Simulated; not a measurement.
# As2CaSi2, r2SCAN: a self-consistent calculation at fixed positions

Program: an electronic-structure code (development build), plane waves with its own PAW datasets. The cell is a known structure type with other elements put in, then strained and with its atoms displaced. It was generated, and needn't be a real material.

## Input

Lengths are in Å, energies in eV and positions fractional. Keys for the starting density, mixing and convergence are left out.

```yaml
crystal:
  lattice:
    - [4.244338, -0.002501, -0.004512]
    - [-2.124335, 3.690592, 0.003273]
    - [-0.007599, 0.001979, 7.15984]
  atoms:
    - { symbol: As, position: [0.300258, 0.715057, 0.262101] }
    - { symbol: As, position: [0.677673, 0.338293, 0.748036] }
    - { symbol: Ca, position: [0.987654, 0.98086, 0.973567] }
    - { symbol: Si, position: [0.293508, 0.666325, 0.639503] }
    - { symbol: Si, position: [0.659385, 0.3411, 0.364374] }
kpoints:
  mp_grid: { grid: [5, 5, 3], shift: [0.0, 0.0, 0.0] }
magnetization:
  spin_polarized: false
scf:
  occupations: { method: fermi_dirac, width: 0.017 }
  lower_state_search: "off"
hamiltonian:
  pseudopotentials: { kind: paw }
  xc: r2scan
basis:
  ecutwfc: 500
```

## Result

- Free energy: -12828.4129 eV per cell, -2565.6826 eV per atom (its zero depends on the PAW datasets)
- Energy extrapolated to zero smearing: -12828.4118 eV per cell
- Valence electrons: 48
- k-points at the start of the run: 38
- Spin: not polarised

Electrons near each atom are the smooth valence density's integral over a sphere (radii in Å: As 1.40, Ca 1.40, Si 1.40). The spheres may overlap, only waves up to 11 Å⁻¹ are summed, and the values aren't ionic charges.

| Atom | Electrons |
|---|---|
| As 1 | 14.16 |
| As 2 | 14.22 |
| Ca 3 | 8.43 |
| Si 4 | 3.15 |
| Si 5 | 3.12 |

Long-wave Fourier components of the smooth valence density, as its integral over the cell times exp(-iG·r), in electrons:

| h k l | d, Å | Re | Im |
|---|---|---|---|
| 0 0 1 | 7.160 | 3.24 | 1.55 |
| 0 1 0 | 3.689 | -3.75 | 2.28 |
| 1 -1 0 | 3.681 | -11.2 | -4.43 |
| 1 0 0 | 3.677 | -3.35 | -0.29 |
| 0 0 2 | 3.580 | -16.7 | 3.54 |
| 0 1 1 | 3.280 | 24.6 | -2.26 |
| 0 1 -1 | 3.279 | -10.7 | 2.33 |
| 1 -1 -1 | 3.276 | -5.33 | -4.54 |
| 1 0 -1 | 3.273 | 24.8 | 1.30 |
| 1 -1 1 | 3.271 | 20.3 | 3.73 |
| 1 0 1 | 3.269 | -11.1 | 1.07 |
| 0 1 2 | 2.570 | 10.6 | 0.84 |
| 1 -1 -2 | 2.569 | 17.0 | 2.17 |
| 0 1 -2 | 2.568 | 12.0 | -1.88 |

This state isn't known to be the ground state.
